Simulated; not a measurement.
# Co2O2Cl2, r2SCAN +U: a self-consistent calculation at fixed positions

Program: an electronic-structure code (development build), plane waves with its own PAW datasets. The cell is a known structure type with other elements put in, then strained and with its atoms displaced. It was generated, and needn't be a real material.

## Input

Lengths are in Å, energies in eV and positions fractional. Keys for the starting density, mixing and convergence are left out.

```yaml
crystal:
  lattice:
    - [3.737961, 0.006789, 0.018952]
    - [0.014392, 7.953911, -0.006371]
    - [0.016678, -0.002644, 3.359482]
  atoms:
    - { symbol: Co, position: [0.038406, 0.0949, 0.484361] }
    - { symbol: Co, position: [0.528029, 0.940938, 0.034537] }
    - { symbol: O, position: [0.02578, 0.917625, 0.027981] }
    - { symbol: O, position: [0.522912, 0.104458, 0.564015] }
    - { symbol: Cl, position: [0.967843, 0.278919, 0.968548] }
    - { symbol: Cl, position: [0.460295, 0.693937, 0.516826] }
kpoints:
  mp_grid: { grid: [5, 3, 5], shift: [0.5, 0.0, 0.0] }
magnetization:
  spin_polarized: false
scf:
  occupations: { method: fermi_dirac }
  lower_state_search: "off"
hamiltonian:
  pseudopotentials: { kind: paw }
  xc: r2scan
  hubbard:
    projectors: all-electron-ortho-atomic
    sites: [{ species: Co, l: d, u_eff: 4.59 }]
basis:
  ecutwfc: 500
```

## Result

- Free energy: -13561.1370 eV per cell, -2260.1895 eV per atom (its zero depends on the PAW datasets)
- Energy extrapolated to zero smearing: -13561.1356 eV per cell
- Valence electrons: 60
- k-points at the start of the run: 38
- Spin: not polarised

Electrons near each atom are the smooth valence density's integral over a sphere (radii in Å: Co 1.39, O 0.95, Cl 1.28). The spheres may overlap, only waves up to 11 Å⁻¹ are summed, and the values aren't ionic charges.

| Atom | Electrons |
|---|---|
| Co 1 | 17.17 |
| Co 2 | 16.83 |
| O 3 | 5.68 |
| O 4 | 5.70 |
| Cl 5 | 6.25 |
| Cl 6 | 6.08 |

Eigenvalues of the Hubbard occupation matrices (for one spin):

- Co 1 3d: 0.30 0.38 0.99 0.99 1.00
- Co 2 3d: 0.30 0.34 0.99 1.00 1.00

Long-wave Fourier components of the smooth valence density, as its integral over the cell times exp(-iG·r), in electrons:

| h k l | d, Å | Re | Im |
|---|---|---|---|
| 0 1 0 | 7.954 | 34.4 | -4.07 |
| 0 2 0 | 3.977 | 11.2 | -5.53 |
| 1 0 0 | 3.738 | -0.10 | -1.18 |
| 1 1 0 | 3.388 | -0.57 | -14.5 |
| 1 -1 0 | 3.378 | -0.36 | 13.6 |
| 0 0 1 | 3.359 | 0.00 | -1.86 |
| 0 1 -1 | 3.096 | 0.13 | 12.4 |
| 0 1 1 | 3.093 | 4.35 | 6.20 |
| 1 2 0 | 2.729 | -7.31 | -7.92 |
| 1 -2 0 | 2.719 | -0.35 | 8.55 |
| 0 3 0 | 2.651 | 5.01 | 0.40 |
| 0 2 -1 | 2.568 | 1.95 | 30.5 |
| 0 2 1 | 2.564 | 7.37 | 24.6 |
| 1 0 1 | 2.511 | -9.67 | 3.94 |

This state isn't known to be the ground state.
